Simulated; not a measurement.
# Li2O8, r2SCAN: a self-consistent calculation at fixed positions

Program: an electronic-structure code (development build), plane waves with its own PAW datasets. The cell is a known structure type with other elements put in, then strained and with its atoms displaced. It was generated, and needn't be a real material.

## Input

Lengths are in Å, energies in eV and positions fractional. Keys for the starting density, mixing and convergence are left out.

```yaml
crystal:
  lattice:
    - [2.014932, -4.319821, -0.039071]
    - [-0.127696, 2.49635, -4.007996]
    - [5.741445, -0.149978, 0.089288]
  atoms:
    - { symbol: Li, position: [0.984412, 0.96214, 0.99626] }
    - { symbol: Li, position: [0.948191, 0.489591, 0.511732] }
    - { symbol: O, position: [0.502357, 0.759512, 0.761609] }
    - { symbol: O, position: [0.509477, 0.258237, 0.210837] }
    - { symbol: O, position: [0.994828, 0.747591, 0.752589] }
    - { symbol: O, position: [0.515205, 0.260429, 0.759993] }
    - { symbol: O, position: [0.960981, 0.230122, 0.773676] }
    - { symbol: O, position: [0.955793, 0.212572, 0.272718] }
    - { symbol: O, position: [0.512514, 0.800791, 0.249193] }
    - { symbol: O, position: [0.015915, 0.80598, 0.24086] }
kpoints:
  mp_grid: { grid: [5, 5, 4], shift: [0.0, 0.5, 0.5] }
magnetization:
  spin_polarized: false
scf:
  occupations: { method: fermi_dirac }
  lower_state_search: "off"
hamiltonian:
  pseudopotentials: { kind: paw }
  xc: r2scan
basis:
  ecutwfc: 500
```

## Result

- Free energy: -4923.0160 eV per cell, -492.3016 eV per atom (its zero depends on the PAW datasets)
- Energy extrapolated to zero smearing: -4922.8266 eV per cell
- Valence electrons: 54
- k-points at the start of the run: 50
- Spin: not polarised

Electrons near each atom are the smooth valence density's integral over a sphere (radii in Å: Li 1.40, O 0.95). The spheres may overlap, only waves up to 11 Å⁻¹ are summed, and the values aren't ionic charges.

| Atom | Electrons |
|---|---|
| Li 1 | 5.83 |
| Li 2 | 5.01 |
| O 3 | 5.05 |
| O 4 | 5.05 |
| O 5 | 5.25 |
| O 6 | 5.21 |
| O 7 | 5.15 |
| O 8 | 5.19 |
| O 9 | 5.17 |
| O 10 | 5.21 |

Long-wave Fourier components of the smooth valence density, as its integral over the cell times exp(-iG·r), in electrons:

| h k l | d, Å | Re | Im |
|---|---|---|---|
| 0 0 1 | 5.030 | 2.46 | 0.42 |
| 0 1 0 | 4.046 | 4.65 | 0.05 |
| 1 0 1 | 4.016 | -1.78 | -0.27 |
| 1 -1 0 | 3.883 | -0.97 | -0.94 |
| 1 -1 1 | 3.678 | 4.51 | -1.91 |
| 1 0 0 | 3.660 | 3.92 | 4.19 |
| 0 1 1 | 3.528 | 3.84 | -3.71 |
| 0 1 -1 | 2.876 | 3.90 | 3.04 |
| 1 0 2 | 2.791 | 3.10 | 0.59 |
| 1 -1 -1 | 2.694 | 3.24 | -0.27 |
| 0 0 2 | 2.515 | -24.4 | 0.78 |
| 1 -1 2 | 2.496 | -3.29 | -0.65 |
| 1 0 -1 | 2.452 | -0.63 | -0.50 |
| 1 1 1 | 2.410 | 3.24 | 1.26 |

This state isn't known to be the ground state.
